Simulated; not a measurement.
# SeLa, r2SCAN: a self-consistent calculation at fixed positions

Program: an electronic-structure code (development build), plane waves with its own PAW datasets. The cell is a known structure type with other elements put in, then strained and with its atoms displaced. It was generated, and needn't be a real material.

## Input

Lengths are in Å, energies in eV and positions fractional. Keys for the starting density, mixing and convergence are left out.

```yaml
crystal:
  lattice:
    - [3.832855, -0.002629, 0.000976]
    - [-0.002629, 3.855258, 0.001921]
    - [0.000976, 0.001921, 3.84582]
  atoms:
    - { symbol: Se, position: [0.488863, 0.495716, 0.491636] }
    - { symbol: La, position: [0.006018, 0.003266, 0.011476] }
kpoints:
  mp_grid: { grid: [5, 5, 5], shift: [0.5, 0.0, 0.0] }
magnetization:
  spin_polarized: false
scf:
  occupations: { method: gaussian, width: 0.0629 }
  lower_state_search: "off"
hamiltonian:
  pseudopotentials: { kind: paw }
  xc: r2scan
basis:
  ecutwfc: 500
```

## Result

- Free energy: -11746.6696 eV per cell, -5873.3348 eV per atom (its zero depends on the PAW datasets)
- Energy extrapolated to zero smearing: -11746.6669 eV per cell
- Valence electrons: 27
- k-points at the start of the run: 63
- Spin: not polarised

Electrons near each atom are the smooth valence density's integral over a sphere (radii in Å: Se 1.40, La 1.40). The spheres may overlap, only waves up to 11 Å⁻¹ are summed, and the values aren't ionic charges.

| Atom | Electrons |
|---|---|
| Se 1 | 15.09 |
| La 2 | 8.13 |

Long-wave Fourier components of the smooth valence density, as the integral over the cell of the density times exp(-iG·r), in electrons:

| h k l | d, Å | Re | Im |
|---|---|---|---|
| 0 1 0 | 3.855 | -6.92 | -0.46 |
| 0 0 1 | 3.846 | -6.93 | -1.08 |
| 1 0 0 | 3.833 | -6.94 | -1.10 |
| 0 1 1 | 2.724 | 13.5 | 0.51 |
| 0 1 -1 | 2.721 | 13.5 | -0.09 |
| 1 -1 0 | 2.720 | 13.5 | 0.38 |
| 1 1 0 | 2.716 | 13.4 | 0.80 |
| 1 0 1 | 2.716 | 13.3 | 0.89 |
| 1 0 -1 | 2.714 | 13.4 | 0.29 |
| 1 -1 -1 | 2.221 | -6.54 | 0.19 |
| 1 -1 1 | 2.220 | -6.51 | -0.98 |
| 1 1 1 | 2.220 | -6.46 | -1.51 |
| 1 1 -1 | 2.218 | -6.53 | -0.35 |
| 0 2 0 | 1.928 | 8.68 | 0.35 |

This state isn't known to be the ground state.
